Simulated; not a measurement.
# PbRb2Cl6, r2SCAN: a self-consistent calculation at fixed positions

Program: an electronic-structure code (development build), plane waves with its own PAW datasets. The cell is strained, with displaced atoms. It was generated, and needn't be a real material.

## Input

Lengths are in Å, energies in eV and positions fractional. Keys for the starting density, mixing and convergence are left out.

```yaml
crystal:
  lattice:
    - [0.081366, 5.17469, 5.038469]
    - [5.040893, 0.029157, 5.090679]
    - [5.104638, 5.290645, -0.034588]
  atoms:
    - { symbol: Pb, position: [0.98374, 0.040225, 0.00809] }
    - { symbol: Rb, position: [0.275094, 0.261514, 0.226147] }
    - { symbol: Rb, position: [0.770207, 0.734119, 0.733063] }
    - { symbol: Cl, position: [0.735883, 0.253448, 0.254128] }
    - { symbol: Cl, position: [0.273828, 0.738965, 0.253292] }
    - { symbol: Cl, position: [0.22378, 0.747504, 0.786297] }
    - { symbol: Cl, position: [0.761609, 0.242963, 0.746874] }
    - { symbol: Cl, position: [0.232783, 0.246916, 0.757431] }
    - { symbol: Cl, position: [0.767652, 0.760176, 0.20386] }
kpoints:
  mp_grid: { grid: [3, 3, 3], shift: [0.0, 0.0, 0.0] }
magnetization:
  spin_polarized: false
scf:
  occupations: { method: cold, width: 0.0506 }
  lower_state_search: "off"
hamiltonian:
  pseudopotentials: { kind: paw }
  xc: r2scan
basis:
  ecutwfc: 500
```

## Result

- Free energy: -24991.1181 eV per cell, -2776.7909 eV per atom (its zero depends on the PAW datasets)
- Energy extrapolated to zero smearing: -24991.1181 eV per cell
- Valence electrons: 74
- k-points at the start of the run: 14
- Spin: not polarised

Electrons near each atom are the smooth valence density's integral over a sphere (radii in Å: Pb 1.40, Rb 1.40, Cl 1.28). The spheres may overlap, only waves up to 11 Å⁻¹ are summed, and the values aren't ionic charges.

| Atom | Electrons |
|---|---|
| Pb 1 | 12.08 |
| Rb 2 | 7.44 |
| Rb 3 | 7.44 |
| Cl 4 | 6.27 |
| Cl 5 | 6.17 |
| Cl 6 | 6.20 |
| Cl 7 | 6.22 |
| Cl 8 | 6.27 |
| Cl 9 | 6.20 |

Long-wave Fourier components of the smooth valence density, as the integral over the cell of the density times exp(-iG·r), in electrons:

| h k l | d, Å | Re | Im |
|---|---|---|---|
| 0 0 1 | 5.980 | 14.7 | -0.43 |
| 1 1 1 | 5.928 | 12.0 | -2.06 |
| 0 1 0 | 5.883 | 9.91 | -2.61 |
| 1 0 0 | 5.804 | 12.3 | 1.20 |
| 1 0 1 | 5.216 | 8.66 | 3.36 |
| 1 1 0 | 5.081 | 8.89 | 1.08 |
| 0 1 1 | 5.031 | 8.42 | -1.89 |
| 1 1 2 | 3.673 | 9.58 | 2.63 |
| 0 1 -1 | 3.671 | 9.99 | -1.13 |
| 2 1 1 | 3.609 | 9.95 | -0.66 |
| 1 2 1 | 3.582 | 9.00 | -4.29 |
| 1 -1 0 | 3.571 | 9.37 | 1.99 |
| 1 0 -1 | 3.568 | 10.3 | -3.47 |
| 1 0 2 | 3.166 | 11.0 | 0.17 |

This state isn't known to be the ground state.
